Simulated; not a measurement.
# Ru2ErSi2, PBE: a self-consistent calculation at fixed positions

Program: an electronic-structure code (development build), plane waves with its own PAW datasets. The cell is a known structure type with other elements put in, then strained and with its atoms displaced. It was generated, and needn't be a real material.

## Input

Lengths are in Å, energies in eV and positions fractional. Keys for the starting density, mixing and convergence are left out.

```yaml
crystal:
  lattice:
    - [-0.037609, 3.958205, -0.034138]
    - [3.981854, -0.037609, 0.012784]
    - [1.957399, 1.999613, -4.661038]
  atoms:
    - { symbol: Ru, position: [0.706533, 0.211159, 0.504782] }
    - { symbol: Ru, position: [0.260713, 0.730774, 0.514559] }
    - { symbol: Er, position: [0.01205, 0.991504, 0.989003] }
    - { symbol: Si, position: [0.3979, 0.338073, 0.278897] }
    - { symbol: Si, position: [0.707404, 0.644537, 0.739244] }
kpoints:
  mp_grid: { grid: [5, 5, 4], shift: [0.5, 0.0, 0.5] }
magnetization:
  spin_polarized: false
scf:
  occupations: { method: fermi_dirac }
  lower_state_search: "off"
hamiltonian:
  pseudopotentials: { kind: paw }
  xc: pbe
basis:
  ecutwfc: 420
```

## Result

- Free energy: -25115.9304 eV per cell, -5023.1861 eV per atom (its zero depends on the PAW datasets)
- Energy extrapolated to zero smearing: -25115.6417 eV per cell
- Valence electrons: 62
- k-points at the start of the run: 50
- Spin: not polarised

Electrons near each atom are the smooth valence density's integral over a sphere (radii in Å: Ru 1.40, Er 1.40, Si 1.40). The spheres may overlap, only waves up to 11 Å⁻¹ are summed, and the values aren't ionic charges.

| Atom | Electrons |
|---|---|
| Ru 1 | 16.02 |
| Ru 2 | 16.01 |
| Er 3 | 20.16 |
| Si 4 | 4.87 |
| Si 5 | 4.80 |

Long-wave Fourier components of the smooth valence density, as its integral over the cell times exp(-iG·r), in electrons:

| h k l | d, Å | Re | Im |
|---|---|---|---|
| 0 0 1 | 4.650 | -8.31 | 2.86 |
| 0 1 0 | 3.668 | 15.7 | 1.02 |
| 1 0 1 | 3.664 | 18.5 | 1.11 |
| 0 1 1 | 3.652 | 11.5 | 1.76 |
| 1 0 0 | 3.619 | 10.6 | -0.98 |
| 1 -1 0 | 2.833 | -2.66 | -1.15 |
| 1 1 1 | 2.780 | -1.59 | -3.94 |
| 1 0 2 | 2.461 | 9.65 | 0.43 |
| 0 1 -1 | 2.453 | 13.0 | -0.20 |
| 0 1 2 | 2.439 | 15.0 | 2.42 |
| 1 -1 1 | 2.438 | 27.4 | -2.76 |
| 1 0 -1 | 2.420 | 15.2 | -1.71 |
| 1 -1 -1 | 2.402 | 27.0 | -2.59 |
| 1 1 2 | 2.394 | 26.5 | 3.81 |

This state isn't known to be the ground state.
